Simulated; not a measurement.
# La2NiO4, PBE +U with spin-orbit coupling: a self-consistent calculation at fixed positions

Program: an electronic-structure code (development build), plane waves with its own PAW datasets. The cell is strained, with displaced atoms. It was generated, and needn't be a real material.

## Input

Lengths are in Å, energies in eV and positions fractional. Keys for the starting density, mixing and convergence are left out.

```yaml
crystal:
  lattice:
    - [0.048027, 3.823714, 0.034494]
    - [3.809863, 0.048027, -0.017786]
    - [1.958143, 1.879245, -6.605118]
  atoms:
    - { symbol: La, position: [0.373007, 0.238332, 0.286376] }
    - { symbol: La, position: [0.595635, 0.713016, 0.737316] }
    - { symbol: Ni, position: [0.941728, 0.036711, 0.983045], spin: 2, spin_axis: [0.01256, 0.99988, 0.00902] }
    - { symbol: O, position: [0.518232, 0.002766, 0.999358] }
    - { symbol: O, position: [0.941284, 0.533059, 0.9948] }
    - { symbol: O, position: [0.231295, 0.17571, 0.674159] }
    - { symbol: O, position: [0.802201, 0.813237, 0.344689] }
kpoints:
  mp_grid: { grid: [5, 5, 3], shift: [0.0, 0.5, 0.5] }
magnetization:
  noncollinear: true
  spin_orbit: true
scf:
  occupations: { method: fermi_dirac, width: 0.0242 }
hamiltonian:
  pseudopotentials: { kind: paw_fr }
  xc: pbe
  hubbard:
    projectors: all-electron-ortho-atomic
    sites: [{ species: Ni, l: d, u_eff: 3.85 }]
basis:
  ecutwfc: 420
```

## Result

- Free energy: -20625.0403 eV per cell, -2946.4343 eV per atom (its zero depends on the PAW datasets)
- Energy extrapolated to zero smearing: -20625.0403 eV per cell
- Valence electrons: 64
- k-points at the start of the run: 75
- Spin: spinor wavefunctions
- Total spin moment of the cell: about (-0.4, 1.2, 0.4) μB

Electrons near each atom are the smooth valence density's integral over a sphere (radii in Å: La 1.40, Ni 1.38, O 0.95). The spheres may overlap, only waves up to 11 Å⁻¹ are summed, and the values aren't ionic charges. The spin moments are the program's own, under a smooth weight round each atom that overlaps its neighbours', so an atom can show some of a neighbour's spin and they needn't add up to the total.

| Atom | Electrons | Spin moment (x, y, z), μB |
|---|---|---|
| La 1 | 8.24 | 0.00, 0.00, 0.00 |
| La 2 | 8.34 | 0.00, 0.01, 0.00 |
| Ni 3 | 19.09 | -0.33, 0.97, 0.35 |
| O 4 | 5.92 | -0.06, 0.22, 0.02 |
| O 5 | 5.74 | -0.06, 0.13, 0.10 |
| O 6 | 5.66 | -0.02, 0.06, 0.02 |
| O 7 | 5.61 | -0.01, 0.04, 0.00 |

Eigenvalues of the Hubbard occupation matrices (spin and orbital together):

- Ni 3 3d: 0.24 0.29 0.96 0.97 0.98 0.98 0.98 0.99 0.99 0.99

Long-wave Fourier components of the smooth valence density, as its integral over the cell times exp(-iG·r), in electrons:

| h k l | d, Å | Re | Im |
|---|---|---|---|
| 0 0 1 | 6.612 | 19.7 | 2.55 |
| 1 0 0 | 3.690 | 7.27 | 6.63 |
| 0 1 1 | 3.669 | 9.83 | -2.00 |
| 1 0 1 | 3.655 | 14.3 | 7.80 |
| 0 1 0 | 3.651 | 17.7 | -2.36 |
| 0 0 2 | 3.306 | 9.88 | 5.19 |
| 1 0 -1 | 2.914 | 9.90 | 6.83 |
| 0 1 2 | 2.896 | 7.31 | 1.08 |
| 0 1 -1 | 2.869 | 11.2 | -2.53 |
| 1 0 2 | 2.863 | 9.21 | 11.1 |
| 1 1 1 | 2.733 | 18.1 | 2.86 |
| 1 -1 0 | 2.665 | 15.5 | 3.89 |
| 1 1 0 | 2.531 | -5.32 | 1.15 |
| 1 1 2 | 2.520 | 4.23 | 4.24 |

This state isn't known to be the ground state.
